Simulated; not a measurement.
# P2Ag6Se6, a composed functional: a self-consistent calculation at fixed positions

Program: an electronic-structure code (development build), plane waves with its own PAW datasets. The cell is a known structure type with other elements put in, at an estimated volume. It was generated, and needn't be a real material.

## Input

Lengths are in Å, energies in eV and positions fractional. Keys for the starting density, mixing and convergence are left out.

```yaml
crystal:
  lattice:
    - [5.566544, 3.213844, 2.985409]
    - [-5.566544, 3.213844, 2.985409]
    - [0.0, -6.427689, 2.985409]
  atoms:
    - { symbol: P, position: [0.0, 0.0, 0.0] }
    - { symbol: P, position: [0.5, 0.5, 0.5] }
    - { symbol: Ag, position: [0.481, 0.287, 0.937] }
    - { symbol: Ag, position: [0.937, 0.481, 0.287] }
    - { symbol: Ag, position: [0.287, 0.937, 0.481] }
    - { symbol: Ag, position: [0.437, 0.787, 0.981] }
    - { symbol: Ag, position: [0.787, 0.981, 0.437] }
    - { symbol: Ag, position: [0.981, 0.437, 0.787] }
    - { symbol: Se, position: [0.605, 0.26, 0.29] }
    - { symbol: Se, position: [0.29, 0.605, 0.26] }
    - { symbol: Se, position: [0.26, 0.29, 0.605] }
    - { symbol: Se, position: [0.79, 0.76, 0.105] }
    - { symbol: Se, position: [0.76, 0.105, 0.79] }
    - { symbol: Se, position: [0.105, 0.79, 0.76] }
kpoints:
  mp_grid: { grid: [3, 3, 3], shift: [0.5, 0.5, 0.5] }
magnetization:
  spin_polarized: false
scf:
  occupations: { method: fermi_dirac }
  lower_state_search: "off"
hamiltonian:
  pseudopotentials: { kind: paw }
  xc: { exchange: { slater: 0.48, pbe: 0.52 }, correlation: lyp }
basis:
  ecutwfc: 420
```

## Result

- Free energy: -78916.4962 eV per cell, -5636.8926 eV per atom (its zero depends on the PAW datasets)
- Energy extrapolated to zero smearing: -78916.4946 eV per cell
- Valence electrons: 220
- k-points at the start of the run: 6
- Spin: not polarised

Electrons near each atom are the smooth valence density's integral over a sphere (radii in Å: P 1.39, Ag 1.40, Se 1.40). The spheres may overlap, only waves up to 11 Å⁻¹ are summed, and the values aren't ionic charges.

| Atom | Electrons |
|---|---|
| P 1 | 4.36 |
| P 2 | 4.36 |
| Ag 3 | 18.05 |
| Ag 4 | 18.05 |
| Ag 5 | 18.05 |
| Ag 6 | 18.05 |
| Ag 7 | 18.05 |
| Ag 8 | 18.05 |
| Se 9 | 15.09 |
| Se 10 | 15.09 |
| Se 11 | 15.09 |
| Se 12 | 15.09 |
| Se 13 | 15.09 |
| Se 14 | 15.09 |

Long-wave Fourier components of the smooth valence density, as its integral over the cell times exp(-iG·r), in electrons:

| h k l | d, Å | Re | Im |
|---|---|---|---|
| 0 1 -1 | 5.566 | -32.2 | 0.00 |
| 1 0 -1 | 5.566 | -32.2 | 0.00 |
| 1 -1 0 | 5.566 | -32.2 | 0.00 |
| 1 0 1 | 4.061 | 0.20 | 27.8 |
| 1 1 0 | 4.061 | 0.20 | 27.8 |
| 0 1 1 | 4.061 | 0.20 | 27.8 |
| 2 -1 0 | 3.375 | -30.2 | 9.39 |
| 0 1 -2 | 3.375 | 30.2 | 9.39 |
| 0 2 -1 | 3.375 | -30.2 | 9.39 |
| 1 -2 0 | 3.375 | 30.2 | 9.39 |
| 2 0 -1 | 3.375 | 30.2 | -9.39 |
| 1 0 -2 | 3.375 | -30.2 | -9.39 |
| 2 0 0 | 3.281 | -12.2 | 29.2 |
| 0 0 2 | 3.281 | -12.2 | 29.2 |

This state isn't known to be the ground state.
